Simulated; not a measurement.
# O3Pt2K2Na4, a composed functional: a self-consistent calculation at fixed positions

Program: an electronic-structure code (development build), plane waves with its own PAW datasets. The cell is a crystal's, with a point defect. It was generated, and needn't be a real material.

## Input

Lengths are in Å, energies in eV and positions fractional. Keys for the starting density, mixing and convergence are left out.

```yaml
crystal:
  lattice:
    - [9.250243, 0.05794, 0.049978]
    - [0.032626, 5.418795, 0.003257]
    - [0.020572, 0.002381, 3.990017]
  atoms:
    - { symbol: O, position: [0.652552, 0.26541, 0.487349] }
    - { symbol: O, position: [0.345451, 0.732796, 0.488849] }
    - { symbol: O, position: [0.847442, 0.759531, 0.026641] }
    - { symbol: Pt, position: [0.490892, 0.49975, 0.484254] }
    - { symbol: Pt, position: [0.003287, 0.002751, 0.997153] }
    - { symbol: K, position: [0.492149, 0.013595, 0.972559] }
    - { symbol: K, position: [0.004977, 0.480118, 0.515787] }
    - { symbol: Na, position: [0.71622, 0.404804, 0.006031] }
    - { symbol: Na, position: [0.273963, 0.589107, 0.997744] }
    - { symbol: Na, position: [0.234289, 0.065916, 0.481558] }
    - { symbol: Na, position: [0.782075, 0.906903, 0.497608] }
kpoints:
  mp_grid: { grid: [2, 4, 5], shift: [0.0, 0.5, 0.0] }
magnetization:
  spin_polarized: false
scf:
  occupations: { method: fermi_dirac }
  lower_state_search: "off"
hamiltonian:
  pseudopotentials: { kind: paw }
  xc: { exchange: pbe, correlation: pbe }
basis:
  ecutwfc: 420
```

## Result

- Free energy: -35769.7234 eV per cell, -3251.7930 eV per atom (its zero depends on the PAW datasets)
- Energy extrapolated to zero smearing: -35769.5720 eV per cell
- Valence electrons: 108
- k-points at the start of the run: 20
- Spin: not polarised

Electrons near each atom are the smooth valence density's integral over a sphere (radii in Å: O 0.95, Pt 1.40, K 1.40, Na 1.40). The spheres may overlap, only waves up to 11 Å⁻¹ are summed, and the values aren't ionic charges.

| Atom | Electrons |
|---|---|
| O 1 | 5.65 |
| O 2 | 5.74 |
| O 3 | 5.62 |
| Pt 4 | 17.43 |
| Pt 5 | 17.00 |
| K 6 | 7.89 |
| K 7 | 7.89 |
| Na 8 | 8.55 |
| Na 9 | 8.48 |
| Na 10 | 8.53 |
| Na 11 | 8.56 |

Long-wave Fourier components of the smooth valence density, as its integral over the cell times exp(-iG·r), in electrons:

| h k l | d, Å | Re | Im |
|---|---|---|---|
| 1 0 0 | 9.249 | -3.73 | 2.60 |
| 0 1 0 | 5.418 | 0.00 | 4.68 |
| 1 1 0 | 4.700 | 26.3 | 3.67 |
| 1 -1 0 | 4.651 | 15.3 | -3.41 |
| 2 0 0 | 4.625 | 7.72 | 6.92 |
| 0 0 1 | 3.990 | -5.13 | -2.20 |
| 1 0 1 | 3.678 | 17.8 | 5.36 |
| 1 0 -1 | 3.650 | 17.0 | 3.48 |
| 2 1 0 | 3.539 | -19.0 | -3.43 |
| 2 -1 0 | 3.497 | 18.2 | 4.82 |
| 0 1 1 | 3.215 | 11.6 | 4.48 |
| 0 1 -1 | 3.211 | 10.7 | 2.32 |
| 3 0 0 | 3.083 | 5.87 | -1.12 |
| 1 1 1 | 3.051 | 2.19 | 0.65 |

This state isn't known to be the ground state.
